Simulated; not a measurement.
# Rb2KF7, r2SCAN: a self-consistent calculation at fixed positions

Program: an electronic-structure code (development build), plane waves with its own PAW datasets. The cell is a slab in vacuum. It was generated, and needn't be a real material.

## Input

Lengths are in Å, energies in eV and positions fractional. Keys for the starting density, mixing and convergence are left out.

```yaml
crystal:
  lattice:
    - [6.020538, 0.0, 0.0]
    - [2.942346, 5.249065, 0.0]
    - [0.0, 0.0, 20.70111502]
  atoms:
    - { symbol: Rb, position: [0.482746, 0.472553, 0.53140767] }
    - { symbol: Rb, position: [0.803888, 0.78607, 0.4106059] }
    - { symbol: K, position: [0.790502, 0.804487, 0.5893941] }
    - { symbol: F, position: [0.41117, 0.999503, 0.5237566] }
    - { symbol: F, position: [0.27403, 0.262122, 0.42456692] }
    - { symbol: F, position: [0.84642, 0.270922, 0.41233162] }
    - { symbol: F, position: [0.965388, 0.983873, 0.53249919] }
    - { symbol: F, position: [0.987004, 0.423089, 0.52790694] }
    - { symbol: F, position: [0.269687, 0.81909, 0.4183106] }
    - { symbol: F, position: [0.138494, 0.109851, 0.47172265] }
kpoints:
  mp_grid: { grid: [4, 4, 1], shift: [0.0, 0.0, 0.0] }
magnetization:
  spin_polarized: false
scf:
  occupations: { method: fermi_dirac }
  lower_state_search: "off"
hamiltonian:
  pseudopotentials: { kind: paw }
  xc: r2scan
efield:
  axis: 3
  dipole_correction: true
basis:
  ecutwfc: 500
```

## Result

- Free energy: -13758.6439 eV per cell, -1375.8644 eV per atom (its zero depends on the PAW datasets)
- Energy extrapolated to zero smearing: -13758.4709 eV per cell
- Valence electrons: 76
- k-points at the start of the run: 10
- Spin: not polarised

Electrons near each atom are the smooth valence density's integral over a sphere (radii in Å: Rb 1.40, K 1.40, F 0.96). The spheres may overlap, only waves up to 11 Å⁻¹ are summed, and the values aren't ionic charges.

| Atom | Electrons |
|---|---|
| Rb 1 | 7.44 |
| Rb 2 | 7.44 |
| K 3 | 7.98 |
| F 4 | 6.60 |
| F 5 | 6.49 |
| F 6 | 6.50 |
| F 7 | 6.64 |
| F 8 | 6.62 |
| F 9 | 6.52 |
| F 10 | 6.32 |

Long-wave Fourier components of the smooth valence density, as its integral over the cell times exp(-iG·r), in electrons:

| h k l | d, Å | Re | Im |
|---|---|---|---|
| 0 0 1 | 20.701 | -69.4 | -6.25 |
| 0 0 2 | 10.351 | 51.7 | 9.71 |
| 0 0 3 | 6.900 | -28.6 | -8.70 |
| 1 0 0 | 5.252 | 11.0 | -1.48 |
| 0 1 0 | 5.249 | 10.9 | -1.49 |
| 1 1 0 | 5.193 | -5.79 | -8.36 |
| 0 0 4 | 5.175 | 6.82 | 3.23 |
| 1 0 1 | 5.090 | -14.0 | 1.04 |
| 1 0 -1 | 5.090 | -5.65 | 4.31 |
| 0 1 1 | 5.088 | -13.6 | 1.48 |
| 0 1 -1 | 5.088 | -6.36 | 3.49 |
| 1 1 1 | 5.037 | 0.59 | 6.56 |
| 1 1 -1 | 5.037 | 9.14 | 10.3 |
| 1 0 2 | 4.683 | 14.5 | -2.89 |

This state isn't known to be the ground state.
